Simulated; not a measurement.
# NaRhRb2F6, r2SCAN +U: a self-consistent calculation at fixed positions

Program: an electronic-structure code (development build), plane waves with its own PAW datasets. The cell matches entry 1539956 of the Crystallography Open Database, at 0.977 times its volume per atom.

## Input

Lengths are in Å, energies in eV and positions fractional. Keys for the starting density, mixing and convergence are left out.

```yaml
crystal:
  lattice:
    - [0.0, 4.2125361, 4.2125361]
    - [4.2125361, 0.0, 4.2125361]
    - [4.2125361, 4.2125361, 0.0]
  atoms:
    - { symbol: Na, position: [0.5, 0.5, 0.5] }
    - { symbol: Rh, position: [0.0, 0.0, 0.0] }
    - { symbol: Rb, position: [0.25, 0.25, 0.25] }
    - { symbol: Rb, position: [0.75, 0.75, 0.75] }
    - { symbol: F, position: [0.766, 0.234, 0.234] }
    - { symbol: F, position: [0.234, 0.766, 0.234] }
    - { symbol: F, position: [0.234, 0.766, 0.766] }
    - { symbol: F, position: [0.766, 0.234, 0.766] }
    - { symbol: F, position: [0.234, 0.234, 0.766] }
    - { symbol: F, position: [0.766, 0.766, 0.234] }
kpoints:
  mp_grid: { grid: [4, 4, 4], shift: [0.0, 0.0, 0.0] }
magnetization:
  spin_polarized: false
scf:
  occupations: { method: cold, width: 0.015 }
  lower_state_search: "off"
hamiltonian:
  pseudopotentials: { kind: paw }
  xc: r2scan
  hubbard:
    projectors: all-electron-ortho-atomic
    sites: [{ species: Rh, l: d, u: 1.69, j: 0.98 }]
basis:
  ecutwfc: 500
```

## Result

- Free energy: -19327.2616 eV per cell, -1932.7262 eV per atom (its zero depends on the PAW datasets)
- Energy extrapolated to zero smearing: -19327.2616 eV per cell
- Valence electrons: 86
- k-points at the start of the run: 8
- Spin: not polarised

Electrons near each atom are the smooth valence density's integral over a sphere (radii in Å: Na 1.40, Rh 1.40, Rb 1.40, F 0.96). The spheres may overlap, only waves up to 11 Å⁻¹ are summed, and the values aren't ionic charges.

| Atom | Electrons |
|---|---|
| Na 1 | 8.47 |
| Rh 2 | 16.70 |
| Rb 3 | 7.47 |
| Rb 4 | 7.47 |
| F 5 | 6.75 |
| F 6 | 6.75 |
| F 7 | 6.75 |
| F 8 | 6.75 |
| F 9 | 6.75 |
| F 10 | 6.75 |

Eigenvalues of the Hubbard occupation matrices (for one spin):

- Rh 2 4d: 0.32 0.32 0.99 0.99 0.99

Long-wave Fourier components of the smooth valence density, as its integral over the cell times exp(-iG·r), in electrons:

| h k l | d, Å | Re | Im |
|---|---|---|---|
| 0 0 1 | 4.864 | 9.92 | 0.00 |
| 0 1 0 | 4.864 | 9.92 | 0.00 |
| 1 0 0 | 4.864 | 9.92 | 0.00 |
| 1 1 1 | 4.864 | 9.92 | 0.00 |
| 0 1 1 | 4.213 | 21.5 | 0.00 |
| 1 0 1 | 4.213 | 21.5 | 0.00 |
| 1 1 0 | 4.213 | 21.5 | 0.00 |
| 1 2 1 | 2.979 | 14.8 | 0.00 |
| 2 1 1 | 2.979 | 14.8 | 0.00 |
| 0 1 -1 | 2.979 | 14.8 | 0.00 |
| 1 0 -1 | 2.979 | 14.8 | 0.00 |
| 1 1 2 | 2.979 | 14.8 | 0.00 |
| 1 -1 0 | 2.979 | 14.8 | 0.00 |
| 1 1 -1 | 2.540 | 1.90 | 0.00 |

This state isn't known to be the ground state.
